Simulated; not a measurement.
# F2O2KTb, r2SCAN with spin-orbit coupling: a self-consistent calculation at fixed positions

Program: an electronic-structure code (development build), plane waves with its own PAW datasets. The cell is a known structure type with other elements put in, at an estimated volume. It was generated, and needn't be a real material.

## Input

Lengths are in Å, energies in eV and positions fractional. Keys for the starting density, mixing and convergence are left out.

```yaml
crystal:
  lattice:
    - [1.331009, -4.066206, 0.0]
    - [0.0, 2.250943, -3.638527]
    - [5.5456, 4.066206, 0.0]
  atoms:
    - { symbol: F, position: [0.356, 0.644, 0.068] }
    - { symbol: F, position: [0.644, 0.356, 0.932] }
    - { symbol: O, position: [0.102, 0.898, 0.306] }
    - { symbol: O, position: [0.898, 0.102, 0.694] }
    - { symbol: K, position: [0.5, 0.5, 0.5] }
    - { symbol: Tb, position: [0.0, 0.0, 0.0], spin: 6, spin_axis: [0.31109, -0.95038, 0.0] }
kpoints:
  mp_grid: { grid: [5, 5, 3], shift: [0.0, 0.0, 0.0] }
magnetization:
  noncollinear: true
  spin_orbit: true
scf:
  occupations: { method: fermi_dirac }
hamiltonian:
  pseudopotentials: { kind: paw_fr }
  xc: r2scan
basis:
  ecutwfc: 500
```

## Result

- Free energy: -14240.9990 eV per cell, -2373.4998 eV per atom (its zero depends on the PAW datasets)
- Energy extrapolated to zero smearing: -14240.9933 eV per cell
- Valence electrons: 54
- k-points at the start of the run: 38
- Spin: spinor wavefunctions
- Total spin moment of the cell: about (1.9, -5.7, 0.0) μB

Electrons near each atom are the smooth valence density's integral over a sphere (radii in Å: F 0.96, O 0.95, K 1.40, Tb 1.40). The spheres may overlap, only waves up to 11 Å⁻¹ are summed, and the values aren't ionic charges. The spin moments are the program's own, under a smooth weight round each atom that overlaps its neighbours', so an atom can show some of a neighbour's spin and they needn't add up to the total.

| Atom | Electrons | Spin moment (x, y, z), μB |
|---|---|---|
| F 1 | 6.72 | 0.02, -0.06, 0.00 |
| F 2 | 6.72 | 0.02, -0.06, 0.00 |
| O 3 | 5.55 | 0.01, -0.03, 0.00 |
| O 4 | 5.55 | 0.01, -0.03, 0.00 |
| K 5 | 7.85 | 0.00, 0.00, 0.00 |
| Tb 6 | 16.89 | 1.88, -5.75, 0.00 |

Long-wave Fourier components of the smooth valence density, as its integral over the cell times exp(-iG·r), in electrons:

| h k l | d, Å | Re | Im |
|---|---|---|---|
| 0 0 1 | 6.418 | 16.9 | 0.00 |
| 0 1 0 | 3.639 | 7.55 | 0.00 |
| 1 0 0 | 3.639 | 7.55 | 0.00 |
| 1 -1 -1 | 3.639 | 7.55 | 0.00 |
| 0 1 1 | 3.458 | 18.2 | 0.00 |
| 1 0 -1 | 3.458 | 18.2 | 0.00 |
| 1 -1 0 | 3.458 | 18.2 | 0.00 |
| 0 0 2 | 3.209 | 17.4 | 0.00 |
| 1 0 1 | 2.936 | -0.97 | 0.00 |
| 0 1 -1 | 2.936 | -0.97 | 0.00 |
| 1 -1 -2 | 2.936 | -0.97 | 0.00 |
| 0 1 2 | 2.670 | -0.52 | 0.00 |
| 1 -1 1 | 2.670 | -0.52 | 0.00 |
| 1 0 -2 | 2.670 | -0.52 | 0.00 |

This state isn't known to be the ground state. An open f shell has many self-consistent states, and a run often ends in a higher one.
